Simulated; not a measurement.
# Si2DyPt3, PBE: a self-consistent calculation at fixed positions

Program: an electronic-structure code (development build), plane waves with its own PAW datasets. The cell is a known structure type with other elements put in, then strained and with its atoms displaced. It was generated, and needn't be a real material.

## Input

Lengths are in Å, energies in eV and positions fractional. Keys for the starting density, mixing and convergence are left out.

```yaml
crystal:
  lattice:
    - [5.562048, -0.043598, -0.100182]
    - [-2.818781, 4.875792, 0.117517]
    - [-0.064663, 0.050254, 3.639624]
  atoms:
    - { symbol: Si, position: [0.34765, 0.690999, 0.046504] }
    - { symbol: Si, position: [0.659015, 0.335064, 0.00854] }
    - { symbol: Dy, position: [0.021683, 0.038303, 0.985327] }
    - { symbol: Pt, position: [0.502603, 0.024308, 0.52295] }
    - { symbol: Pt, position: [0.480602, 0.490391, 0.534804] }
    - { symbol: Pt, position: [0.98413, 0.495712, 0.513426] }
kpoints:
  mp_grid: { grid: [4, 4, 5], shift: [0.5, 0.0, 0.0] }
magnetization:
  spin_polarized: false
scf:
  occupations: { method: fermi_dirac }
  lower_state_search: "off"
hamiltonian:
  pseudopotentials: { kind: paw }
  xc: pbe
basis:
  ecutwfc: 420
```

## Result

- Free energy: -49447.0535 eV per cell, -8241.1756 eV per atom (its zero depends on the PAW datasets)
- Energy extrapolated to zero smearing: -49446.6167 eV per cell
- Valence electrons: 82
- k-points at the start of the run: 40
- Spin: not polarised

Electrons near each atom are the smooth valence density's integral over a sphere (radii in Å: Si 1.40, Dy 1.40, Pt 1.40). The spheres may overlap, only waves up to 11 Å⁻¹ are summed, and the values aren't ionic charges.

| Atom | Electrons |
|---|---|
| Si 1 | 3.95 |
| Si 2 | 4.28 |
| Dy 3 | 17.89 |
| Pt 4 | 17.43 |
| Pt 5 | 17.37 |
| Pt 6 | 17.32 |

Long-wave Fourier components of the smooth valence density, as its integral over the cell times exp(-iG·r), in electrons:

| h k l | d, Å | Re | Im |
|---|---|---|---|
| 1 -1 0 | 4.855 | -0.76 | -0.61 |
| 0 1 0 | 4.852 | -1.12 | -7.26 |
| 1 0 0 | 4.793 | -1.19 | -2.25 |
| 0 0 1 | 3.637 | -19.9 | 6.38 |
| 1 -1 -1 | 2.975 | 22.0 | 1.51 |
| 0 1 1 | 2.949 | 22.7 | -0.87 |
| 1 0 -1 | 2.921 | 21.3 | -0.01 |
| 1 0 1 | 2.874 | 21.3 | -3.16 |
| 0 1 -1 | 2.873 | 20.5 | -0.02 |
| 1 -1 1 | 2.850 | 21.7 | 3.91 |
| 1 -2 0 | 2.814 | 3.16 | 1.88 |
| 2 -1 0 | 2.780 | 3.65 | -2.73 |
| 1 1 0 | 2.778 | 2.60 | -2.35 |
| 2 -2 0 | 2.427 | 35.1 | 6.78 |

This state isn't known to be the ground state.
